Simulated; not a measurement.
# Li2Pt2, PBE: a self-consistent calculation at fixed positions

Program: an electronic-structure code (development build), plane waves with its own PAW datasets. The cell is strained, with displaced atoms. It was generated, and needn't be a real material.

## Input

Lengths are in Å, energies in eV and positions fractional. Keys for the starting density, mixing and convergence are left out.

```yaml
crystal:
  lattice:
    - [3.98767, 2.431996, -0.019102]
    - [-1.353042, 2.473251, -0.014996]
    - [-0.00318, -0.02866, 4.289888]
  atoms:
    - { symbol: Li, position: [0.236382, 0.45948, 0.560836] }
    - { symbol: Li, position: [0.684953, 0.881888, 0.51939] }
    - { symbol: Pt, position: [0.068667, 0.010494, 0.052185] }
    - { symbol: Pt, position: [0.528907, 0.429965, 0.929863] }
kpoints:
  mp_grid: { grid: [4, 6, 4], shift: [0.5, 0.0, 0.0] }
magnetization:
  spin_polarized: false
scf:
  occupations: { method: fermi_dirac }
  lower_state_search: "off"
hamiltonian:
  pseudopotentials: { kind: paw }
  xc: pbe
basis:
  ecutwfc: 420
```

## Result

- Free energy: -25456.6776 eV per cell, -6364.1694 eV per atom (its zero depends on the PAW datasets)
- Energy extrapolated to zero smearing: -25456.6567 eV per cell
- Valence electrons: 42
- k-points at the start of the run: 48
- Spin: not polarised

Electrons near each atom are the smooth valence density's integral over a sphere (radii in Å: Li 1.40, Pt 1.40). The spheres may overlap, only waves up to 11 Å⁻¹ are summed, and the values aren't ionic charges.

| Atom | Electrons |
|---|---|
| Li 1 | 3.64 |
| Li 2 | 3.19 |
| Pt 3 | 17.00 |
| Pt 4 | 17.13 |

Long-wave Fourier components of the smooth valence density, as its integral over the cell times exp(-iG·r), in electrons:

| h k l | d, Å | Re | Im |
|---|---|---|---|
| 1 0 0 | 4.665 | -1.82 | -3.63 |
| 0 0 1 | 4.290 | 21.4 | 2.64 |
| 1 0 -1 | 3.170 | 2.20 | 5.62 |
| 1 0 1 | 3.146 | -1.62 | -10.8 |
| 0 1 0 | 2.816 | 0.51 | -4.28 |
| 1 1 0 | 2.463 | 14.0 | 0.35 |
| 0 1 -1 | 2.365 | -0.03 | 1.92 |
| 1 -1 0 | 2.362 | 15.3 | -4.58 |
| 0 1 1 | 2.343 | 2.65 | -10.6 |
| 2 0 0 | 2.333 | 10.2 | -10.5 |
| 1 1 -1 | 2.148 | 16.6 | -4.16 |
| 0 0 2 | 2.145 | 12.5 | -0.29 |
| 1 1 1 | 2.124 | 11.4 | -2.94 |
| 1 -1 1 | 2.074 | 10.4 | -8.17 |

This state isn't known to be the ground state.
